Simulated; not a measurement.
# Yb2Ag2Br2B2, a composed functional: a self-consistent calculation at fixed positions

Program: an electronic-structure code (development build), plane waves with its own PAW datasets. The cell is a known structure type with other elements put in, at an estimated volume. It was generated, and needn't be a real material.

## Input

Lengths are in Å, energies in eV and positions fractional. Keys for the starting density, mixing and convergence are left out.

```yaml
crystal:
  lattice:
    - [3.83045677, 0.0, 0.0]
    - [0.0, 3.83045677, 0.0]
    - [0.0, 0.0, 10.65138157]
  atoms:
    - { symbol: Yb, position: [0.25, 0.25, 0.8912] }
    - { symbol: Yb, position: [0.75, 0.75, 0.1088] }
    - { symbol: Ag, position: [0.25, 0.25, 0.3447] }
    - { symbol: Ag, position: [0.75, 0.75, 0.6553] }
    - { symbol: Br, position: [0.25, 0.25, 0.596] }
    - { symbol: Br, position: [0.75, 0.75, 0.404] }
    - { symbol: B, position: [0.75, 0.25, 0.0] }
    - { symbol: B, position: [0.25, 0.75, 0.0] }
kpoints:
  mp_grid: { grid: [5, 5, 2], shift: [0.0, 0.0, 0.0] }
magnetization:
  spin_polarized: false
scf:
  occupations: { method: fermi_dirac }
  lower_state_search: "off"
hamiltonian:
  pseudopotentials: { kind: paw }
  xc: { exchange: { slater: 0.33, b88: 0.67 }, correlation: lda }
basis:
  ecutwfc: 420
```

## Result

- Free energy: -48666.1511 eV per cell, -6083.2689 eV per atom (its zero depends on the PAW datasets)
- Energy extrapolated to zero smearing: -48666.0727 eV per cell
- Valence electrons: 106
- k-points at the start of the run: 12
- Spin: not polarised

Electrons near each atom are the smooth valence density's integral over a sphere (radii in Å: Yb 1.40, Ag 1.40, Br 1.40, B 1.15). The spheres may overlap, only waves up to 11 Å⁻¹ are summed, and the values aren't ionic charges.

| Atom | Electrons |
|---|---|
| Yb 1 | 22.51 |
| Yb 2 | 22.51 |
| Ag 3 | 18.00 |
| Ag 4 | 18.00 |
| Br 5 | 6.20 |
| Br 6 | 6.20 |
| B 7 | 2.88 |
| B 8 | 2.88 |

Long-wave Fourier components of the smooth valence density, as its integral over the cell times exp(-iG·r), in electrons:

| h k l | d, Å | Re | Im |
|---|---|---|---|
| 0 0 1 | 10.651 | 10.3 | 0.00 |
| 0 0 2 | 5.326 | 5.03 | 0.00 |
| 0 1 1 | 3.604 | 3.62 | 0.00 |
| 0 1 -1 | 3.604 | -3.62 | 0.00 |
| 1 0 1 | 3.604 | 3.62 | 0.00 |
| 1 0 -1 | 3.604 | -3.62 | 0.00 |
| 0 0 3 | 3.550 | 16.4 | 0.00 |
| 0 1 2 | 3.110 | 51.2 | 0.00 |
| 0 1 -2 | 3.110 | -51.2 | 0.00 |
| 1 0 2 | 3.110 | 51.2 | 0.00 |
| 1 0 -2 | 3.110 | -51.2 | 0.00 |
| 1 1 0 | 2.708 | -56.5 | 0.00 |
| 1 -1 0 | 2.708 | 56.5 | 0.00 |
| 0 0 4 | 2.663 | -46.0 | 0.00 |

This state isn't known to be the ground state.
